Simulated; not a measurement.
# In8Pt2Yb2, PBE: a self-consistent calculation at fixed positions

Program: an electronic-structure code (development build), plane waves with its own PAW datasets. The cell is a slab in vacuum. It was generated, and needn't be a real material.

## Input

Lengths are in Å, energies in eV and positions fractional. Keys for the starting density, mixing and convergence are left out.

```yaml
crystal:
  lattice:
    - [10.530367, 0.0, 0.0]
    - [0.012796, -7.441698, 0.0]
    - [0.0, 0.0, 11.875535]
  atoms:
    - { symbol: In, position: [0.745781, 0.995728, 0.269073] }
    - { symbol: In, position: [0.743863, 0.491702, 0.269685] }
    - { symbol: Pt, position: [0.416162, 0.734645, 0.038152] }
    - { symbol: Pt, position: [0.353641, 0.245537, 0.230381] }
    - { symbol: In, position: [0.239969, 0.947093, 0.149258] }
    - { symbol: In, position: [0.528469, 0.44939, 0.101807] }
    - { symbol: In, position: [0.524892, 0.054908, 0.104577] }
    - { symbol: In, position: [0.221036, 0.553739, 0.139662] }
    - { symbol: Yb, position: [0.729291, 0.735817, 0.025287] }
    - { symbol: Yb, position: [0.045099, 0.248089, 0.236235] }
    - { symbol: In, position: [0.950945, 0.747772, 0.178588] }
    - { symbol: In, position: [0.791171, 0.247702, 0.08481] }
kpoints:
  mp_grid: { grid: [2, 3, 1], shift: [0.0, 0.5, 0.0] }
magnetization:
  spin_polarized: false
scf:
  occupations: { method: fermi_dirac }
  lower_state_search: "off"
hamiltonian:
  pseudopotentials: { kind: paw }
  xc: pbe
basis:
  ecutwfc: 420
```

## Result

- Free energy: -97415.3403 eV per cell, -8117.9450 eV per atom (its zero depends on the PAW datasets)
- Energy extrapolated to zero smearing: -97415.1270 eV per cell
- Valence electrons: 188
- k-points at the start of the run: 4
- Spin: not polarised

Electrons near each atom are the smooth valence density's integral over a sphere (radii in Å: In 1.40, Pt 1.40, Yb 1.40). The spheres may overlap, only waves up to 11 Å⁻¹ are summed, and the values aren't ionic charges.

| Atom | Electrons |
|---|---|
| In 1 | 11.37 |
| In 2 | 11.38 |
| Pt 3 | 16.93 |
| Pt 4 | 16.85 |
| In 5 | 11.45 |
| In 6 | 11.55 |
| In 7 | 11.48 |
| In 8 | 11.42 |
| Yb 9 | 21.99 |
| Yb 10 | 21.94 |
| In 11 | 11.41 |
| In 12 | 11.44 |

Long-wave Fourier components of the smooth valence density, as its integral over the cell times exp(-iG·r), in electrons:

| h k l | d, Å | Re | Im |
|---|---|---|---|
| 0 0 1 | 11.876 | 92.3 | -125 |
| 1 0 0 | 10.530 | -13.7 | 13.8 |
| 1 0 1 | 7.879 | -26.7 | 2.19 |
| 1 0 -1 | 7.879 | -24.2 | 15.2 |
| 0 1 0 | 7.442 | -2.91 | -0.36 |
| 0 1 1 | 6.306 | -28.3 | 26.2 |
| 0 1 -1 | 6.306 | 20.5 | 27.1 |
| 1 1 0 | 6.082 | -15.1 | -13.2 |
| 1 -1 0 | 6.072 | 15.9 | 9.58 |
| 0 0 2 | 5.938 | -24.4 | -77.3 |
| 1 1 1 | 5.413 | -3.87 | 2.45 |
| 1 1 -1 | 5.413 | 1.33 | -20.3 |
| 1 -1 1 | 5.407 | 3.26 | -2.75 |
| 1 -1 -1 | 5.407 | 2.47 | 17.3 |

This state isn't known to be the ground state.
